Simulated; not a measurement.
# B3N6NaSr4, a composed functional: a self-consistent calculation at fixed positions

Program: an electronic-structure code (development build), plane waves with its own PAW datasets. The cell is strained, with displaced atoms. It was generated, and needn't be a real material.

## Input

Lengths are in Å, energies in eV and positions fractional. Keys for the starting density, mixing and convergence are left out.

```yaml
crystal:
  lattice:
    - [-3.88212, 3.806192, 3.927259]
    - [3.917867, -3.664887, 3.821702]
    - [3.951649, 3.734416, -3.785955]
  atoms:
    - { symbol: B, position: [0.999757, 0.517745, 0.511409] }
    - { symbol: B, position: [0.534924, 0.015837, 0.544923] }
    - { symbol: B, position: [0.510729, 0.50324, 0.999139] }
    - { symbol: "N", position: [0.996723, 0.332153, 0.319822] }
    - { symbol: "N", position: [0.302617, 0.9831, 0.304291] }
    - { symbol: "N", position: [0.986577, 0.665858, 0.671826] }
    - { symbol: "N", position: [0.675398, 0.997702, 0.69613] }
    - { symbol: "N", position: [0.299561, 0.328135, 0.984403] }
    - { symbol: "N", position: [0.671727, 0.687906, 0.01429] }
    - { symbol: Na, position: [0.000556, 0.987163, 0.994882] }
    - { symbol: Sr, position: [0.480027, 0.475869, 0.472173] }
    - { symbol: Sr, position: [0.491206, 0.990297, 0.015723] }
    - { symbol: Sr, position: [0.996212, 0.000673, 0.500186] }
    - { symbol: Sr, position: [0.998618, 0.498805, 0.026205] }
kpoints:
  mp_grid: { grid: [3, 3, 4], shift: [0.5, 0.5, 0.5] }
magnetization:
  spin_polarized: false
scf:
  occupations: { method: fermi_dirac }
  lower_state_search: "off"
hamiltonian:
  pseudopotentials: { kind: paw }
  xc: { exchange: { rpbe: 0.71, pbe: 0.29 }, correlation: pbe }
total_charge: 1
basis:
  ecutwfc: 420
```

## Result

- Free energy: -18482.8629 eV per cell, -1320.2045 eV per atom (its zero depends on the PAW datasets)
- Energy extrapolated to zero smearing: -18482.7477 eV per cell
- Valence electrons: 87
- k-points at the start of the run: 18
- Spin: not polarised

Electrons near each atom are the smooth valence density's integral over a sphere (radii in Å: B 1.15, N 1.02, Na 1.40, Sr 1.40). The spheres may overlap, only waves up to 11 Å⁻¹ are summed, and the values aren't ionic charges.

| Atom | Electrons |
|---|---|
| B 1 | 4.25 |
| B 2 | 4.28 |
| B 3 | 4.20 |
| N 4 | 4.89 |
| N 5 | 4.70 |
| N 6 | 5.12 |
| N 7 | 5.26 |
| N 8 | 4.88 |
| N 9 | 5.09 |
| Na 10 | 8.45 |
| Sr 11 | 7.98 |
| Sr 12 | 8.00 |
| Sr 13 | 7.99 |
| Sr 14 | 8.04 |

Long-wave Fourier components of the smooth valence density, as its integral over the cell times exp(-iG·r), in electrons:

| h k l | d, Å | Re | Im |
|---|---|---|---|
| 0 1 0 | 5.544 | 6.52 | 0.68 |
| 1 0 0 | 5.503 | 8.05 | -0.60 |
| 1 0 -1 | 5.496 | 6.74 | -0.38 |
| 0 0 1 | 5.492 | 7.91 | -2.29 |
| 1 -1 0 | 5.395 | 6.58 | 0.36 |
| 0 1 -1 | 5.304 | 6.88 | -0.43 |
| 1 -1 -1 | 3.934 | 0.38 | 0.28 |
| 1 1 -1 | 3.872 | 0.49 | -1.87 |
| 1 -1 1 | 3.768 | -0.61 | 1.23 |
| 0 1 1 | 3.230 | -3.63 | 3.28 |
| 1 1 0 | 3.215 | -6.24 | 1.12 |
| 2 0 -1 | 3.177 | -5.47 | -0.49 |
| 1 0 1 | 3.174 | -6.26 | -0.32 |
| 2 -1 -1 | 3.172 | -5.90 | -2.30 |

This state isn't known to be the ground state.
